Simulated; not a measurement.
# Li2K2Se2, a composed functional: a self-consistent calculation at fixed positions

Program: an electronic-structure code (development build), plane waves with its own PAW datasets. The cell matches entry 7222979 of the Crystallography Open Database, at 0.978 times its volume per atom.

## Input

Lengths are in Å, energies in eV and positions fractional. Keys for the starting density, mixing and convergence are left out.

```yaml
crystal:
  lattice:
    - [4.482915, 0.0, 0.0]
    - [0.0, 4.482915, 0.0]
    - [0.0, 0.0, 7.186359]
  atoms:
    - { symbol: Li, position: [0.75, 0.25, 0.0] }
    - { symbol: Li, position: [0.25, 0.75, 0.0] }
    - { symbol: K, position: [0.25, 0.25, 0.6453] }
    - { symbol: K, position: [0.75, 0.75, 0.3547] }
    - { symbol: Se, position: [0.25, 0.25, 0.1996] }
    - { symbol: Se, position: [0.75, 0.75, 0.8004] }
kpoints:
  mp_grid: { grid: [4, 4, 3], shift: [0.0, 0.0, 0.5] }
magnetization:
  spin_polarized: false
scf:
  occupations: { method: fermi_dirac }
  lower_state_search: "off"
hamiltonian:
  pseudopotentials: { kind: paw }
  xc: { exchange: r2scan, correlation: pbesol }
basis:
  ecutwfc: 500
```

## Result

- Free energy: -14479.7166 eV per cell, -2413.2861 eV per atom (its zero depends on the PAW datasets)
- Energy extrapolated to zero smearing: -14479.7166 eV per cell
- Valence electrons: 56
- k-points at the start of the run: 12
- Spin: not polarised

Electrons near each atom are the smooth valence density's integral over a sphere (radii in Å: Li 1.40, K 1.40, Se 1.40). The spheres may overlap, only waves up to 11 Å⁻¹ are summed, and the values aren't ionic charges.

| Atom | Electrons |
|---|---|
| Li 1 | 2.68 |
| Li 2 | 2.68 |
| K 3 | 7.85 |
| K 4 | 7.85 |
| Se 5 | 15.15 |
| Se 6 | 15.15 |

Long-wave Fourier components of the smooth valence density, as the integral over the cell of the density times exp(-iG·r), in electrons:

| h k l | d, Å | Re | Im |
|---|---|---|---|
| 0 0 1 | 7.186 | 5.05 | 0.00 |
| 0 1 1 | 3.804 | -14.4 | 0.00 |
| 0 1 -1 | 3.804 | 14.4 | 0.00 |
| 1 0 1 | 3.804 | -14.4 | 0.00 |
| 1 0 -1 | 3.804 | 14.4 | 0.00 |
| 0 0 2 | 3.593 | -18.8 | 0.00 |
| 1 1 0 | 3.170 | -29.6 | 0.00 |
| 1 -1 0 | 3.170 | 29.6 | 0.00 |
| 1 1 1 | 2.900 | 3.01 | 0.00 |
| 1 1 -1 | 2.900 | 3.01 | 0.00 |
| 1 -1 1 | 2.900 | -3.01 | 0.00 |
| 1 -1 -1 | 2.900 | -3.01 | 0.00 |
| 0 1 2 | 2.804 | -21.5 | 0.00 |
| 0 1 -2 | 2.804 | 21.5 | 0.00 |

This state isn't known to be the ground state.
